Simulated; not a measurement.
# Br12Be6, r2SCAN: a self-consistent calculation at fixed positions

Program: an electronic-structure code (development build), plane waves with its own PAW datasets. The cell is a slab in vacuum. It was generated, and needn't be a real material.

## Input

Lengths are in Å, energies in eV and positions fractional. Keys for the starting density, mixing and convergence are left out.

```yaml
crystal:
  lattice:
    - [6.72398, 0.0, 0.0]
    - [-2.435489, 5.175882, 0.0]
    - [0.0, 0.0, 29.83251395]
  atoms:
    - { symbol: Br, position: [0.366769, 0.136687, 0.2980904] }
    - { symbol: Br, position: [0.831548, 0.405586, 0.47152352] }
    - { symbol: Br, position: [0.229526, 0.593992, 0.63534993] }
    - { symbol: Br, position: [0.860225, 0.928508, 0.27520482] }
    - { symbol: Br, position: [0.232577, 0.129308, 0.42728404] }
    - { symbol: Br, position: [0.68805, 0.356047, 0.59641975] }
    - { symbol: Br, position: [0.996626, 0.501944, 0.33467967] }
    - { symbol: Br, position: [0.425348, 0.724217, 0.50765583] }
    - { symbol: Br, position: [0.84552, 0.870006, 0.66503164] }
    - { symbol: Br, position: [0.611998, 0.818268, 0.3926565] }
    - { symbol: Br, position: [0.067328, 0.042882, 0.5528945] }
    - { symbol: Br, position: [0.489966, 0.172436, 0.72479518] }
    - { symbol: Be, position: [0.065323, 0.287676, 0.28112889] }
    - { symbol: Be, position: [0.541089, 0.500695, 0.4512264] }
    - { symbol: Be, position: [0.96428, 0.71599, 0.61234991] }
    - { symbol: Be, position: [0.091193, 0.806956, 0.28218268] }
    - { symbol: Be, position: [0.527068, 0.995954, 0.44413262] }
    - { symbol: Be, position: [0.001795, 0.221665, 0.62158642] }
kpoints:
  mp_grid: { grid: [3, 4, 1], shift: [0.0, 0.5, 0.0] }
magnetization:
  spin_polarized: false
scf:
  occupations: { method: fermi_dirac }
hamiltonian:
  pseudopotentials: { kind: paw }
  xc: r2scan
basis:
  ecutwfc: 500
efield:
  axis: 3
  dipole_correction: true
  amplitude: 0.286
```

## Result

- Free energy: -34086.7218 eV per cell, -1893.7068 eV per atom (its zero depends on the PAW datasets)
- Energy extrapolated to zero smearing: -34086.5293 eV per cell
- Valence electrons: 96
- k-points at the start of the run: 6
- Spin: not polarised

Electrons near each atom are the smooth valence density's integral over a sphere (radii in Å: Br 1.40, Be 1.31). The spheres may overlap, only waves up to 11 Å⁻¹ are summed, and the values aren't ionic charges.

| Atom | Electrons |
|---|---|
| Br 1 | 6.16 |
| Br 2 | 6.05 |
| Br 3 | 6.19 |
| Br 4 | 6.37 |
| Br 5 | 6.08 |
| Br 6 | 6.13 |
| Br 7 | 6.15 |
| Br 8 | 6.06 |
| Br 9 | 6.17 |
| Br 10 | 6.19 |
| Br 11 | 6.08 |
| Br 12 | 5.78 |
| Be 13 | 2.02 |
| Be 14 | 1.52 |
| Be 15 | 2.00 |
| Be 16 | 2.33 |
| Be 17 | 1.77 |
| Be 18 | 1.80 |

Long-wave Fourier components of the smooth valence density, as its integral over the cell times exp(-iG·r), in electrons:

| h k l | d, Å | Re | Im |
|---|---|---|---|
| 0 0 1 | 29.832 | -61.0 | -5.99 |
| 0 0 2 | 14.916 | 0.50 | 0.30 |
| 0 0 3 | 9.944 | 18.8 | 7.57 |
| 0 0 4 | 7.458 | 0.03 | -2.68 |
| 1 0 0 | 6.084 | 3.17 | 1.75 |
| 0 0 5 | 5.966 | -9.63 | -10.4 |
| 1 0 1 | 5.961 | -3.35 | -5.44 |
| 1 0 -1 | 5.961 | 0.41 | 3.78 |
| 1 0 2 | 5.633 | -0.47 | -4.93 |
| 1 0 -2 | 5.633 | -4.95 | 3.65 |
| 1 0 3 | 5.190 | 6.25 | 15.4 |
| 1 0 -3 | 5.190 | 6.22 | -13.1 |
| 1 -1 0 | 5.178 | 1.76 | -4.23 |
| 0 1 0 | 5.176 | 7.03 | -1.92 |

This state isn't known to be the ground state.
